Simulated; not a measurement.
# LuKSe2, RPBE: a self-consistent calculation at fixed positions

Program: an electronic-structure code (development build), plane waves with its own PAW datasets. The cell is a known structure type with other elements put in, then strained and with its atoms displaced. It was generated, and needn't be a real material.

## Input

Lengths are in Å, energies in eV and positions fractional. Keys for the starting density, mixing and convergence are left out.

```yaml
crystal:
  lattice:
    - [4.241644, -0.023894, 0.033315]
    - [-2.141515, 3.481215, 0.008894]
    - [-2.066217, 1.222837, 7.505412]
  atoms:
    - { symbol: Lu, position: [0.445243, 0.451497, 0.499037] }
    - { symbol: K, position: [0.00836, 0.034808, 0.000193] }
    - { symbol: Se, position: [0.270867, 0.77447, 0.711428] }
    - { symbol: Se, position: [0.695028, 0.181934, 0.270231] }
kpoints:
  mp_grid: { grid: [5, 5, 3], shift: [0.5, 0.5, 0.0] }
magnetization:
  spin_polarized: false
scf:
  occupations: { method: gaussian, width: 0.0233 }
  lower_state_search: "off"
hamiltonian:
  pseudopotentials: { kind: paw }
  xc: rpbe
basis:
  ecutwfc: 420
```

## Result

- Free energy: -27243.3644 eV per cell, -6810.8411 eV per atom (its zero depends on the PAW datasets)
- Energy extrapolated to zero smearing: -27243.3644 eV per cell
- Valence electrons: 66
- k-points at the start of the run: 38
- Spin: not polarised

Electrons near each atom are the smooth valence density's integral over a sphere (radii in Å: Lu 1.40, K 1.40, Se 1.40). The spheres may overlap, only waves up to 11 Å⁻¹ are summed, and the values aren't ionic charges.

| Atom | Electrons |
|---|---|
| Lu 1 | 22.75 |
| K 2 | 7.89 |
| Se 3 | 15.17 |
| Se 4 | 15.12 |

Long-wave Fourier components of the smooth valence density, as its integral over the cell times exp(-iG·r), in electrons:

| h k l | d, Å | Re | Im |
|---|---|---|---|
| 0 0 1 | 7.512 | -20.6 | -0.49 |
| 0 0 2 | 3.756 | 2.03 | -2.45 |
| 1 -1 -1 | 3.588 | -9.78 | 0.07 |
| 1 0 0 | 3.567 | -17.5 | -7.25 |
| 1 -1 0 | 3.468 | 0.18 | 2.39 |
| 0 1 0 | 3.421 | -5.19 | -5.80 |
| 1 0 -1 | 3.408 | 1.35 | 4.75 |
| 0 1 1 | 3.329 | -0.15 | -0.15 |
| 1 0 1 | 3.063 | 43.4 | 9.33 |
| 1 -1 -2 | 3.047 | 43.2 | -1.72 |
| 0 1 -1 | 2.935 | 40.0 | 5.40 |
| 1 -1 1 | 2.839 | -6.85 | 0.17 |
| 1 0 -2 | 2.784 | 1.07 | -5.70 |
| 0 1 2 | 2.769 | -9.37 | -5.74 |

This state isn't known to be the ground state.
